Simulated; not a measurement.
# Au2Li4Sb2, PBE: a self-consistent calculation at fixed positions

Program: an electronic-structure code (development build), plane waves with its own PAW datasets. The cell is strained, with displaced atoms. It was generated, and needn't be a real material.

## Input

Lengths are in Å, energies in eV and positions fractional. Keys for the starting density, mixing and convergence are left out.

```yaml
crystal:
  lattice:
    - [-3.180519, 0.001096, 3.186091]
    - [3.175131, 0.007165, 3.180704]
    - [0.00607, 6.365764, 0.008261]
  atoms:
    - { symbol: Au, position: [0.987699, 0.510504, 0.752154] }
    - { symbol: Au, position: [0.505522, 0.997984, 0.238693] }
    - { symbol: Li, position: [0.990289, 0.999603, 0.491374] }
    - { symbol: Li, position: [0.496136, 0.490195, 0.988302] }
    - { symbol: Sb, position: [0.008409, 0.993009, 0.007064] }
    - { symbol: Sb, position: [0.510565, 0.493439, 0.514896] }
    - { symbol: Li, position: [0.012527, 0.492026, 0.245969] }
    - { symbol: Li, position: [0.516304, 0.000565, 0.759109] }
kpoints:
  mp_grid: { grid: [4, 4, 3], shift: [0.0, 0.5, 0.5] }
magnetization:
  spin_polarized: false
scf:
  occupations: { method: fermi_dirac }
  lower_state_search: "off"
hamiltonian:
  pseudopotentials: { kind: paw }
  xc: pbe
basis:
  ecutwfc: 420
```

## Result

- Free energy: -40090.2144 eV per cell, -5011.2768 eV per atom (its zero depends on the PAW datasets)
- Energy extrapolated to zero smearing: -40090.2045 eV per cell
- Valence electrons: 80
- k-points at the start of the run: 24
- Spin: not polarised

Electrons near each atom are the smooth valence density's integral over a sphere (radii in Å: Au 1.40, Li 1.40, Sb 1.40). The spheres may overlap, only waves up to 11 Å⁻¹ are summed, and the values aren't ionic charges.

| Atom | Electrons |
|---|---|
| Au 1 | 18.03 |
| Au 2 | 17.99 |
| Li 3 | 2.80 |
| Li 4 | 2.87 |
| Sb 5 | 13.34 |
| Sb 6 | 13.30 |
| Li 7 | 2.83 |
| Li 8 | 2.87 |

Long-wave Fourier components of the smooth valence density, as the integral over the cell of the density times exp(-iG·r), in electrons:

| h k l | d, Å | Re | Im |
|---|---|---|---|
| 0 0 1 | 6.366 | 1.68 | 0.73 |
| 1 0 0 | 4.502 | -0.05 | 2.00 |
| 0 1 0 | 4.494 | 0.03 | 0.96 |
| 0 1 1 | 3.677 | 16.5 | -24.0 |
| 1 0 1 | 3.676 | 14.6 | 20.1 |
| 1 0 -1 | 3.675 | 16.6 | -22.8 |
| 0 1 -1 | 3.666 | 18.0 | 25.5 |
| 1 1 0 | 3.183 | -5.95 | 0.37 |
| 0 0 2 | 3.183 | -6.02 | -3.37 |
| 1 -1 0 | 3.178 | -5.87 | -2.61 |
| 1 1 1 | 2.850 | -0.82 | 0.62 |
| 1 -1 -1 | 2.845 | -3.29 | -0.57 |
| 1 1 -1 | 2.844 | -1.31 | -0.24 |
| 1 -1 1 | 2.841 | 1.18 | 0.47 |

This state isn't known to be the ground state.
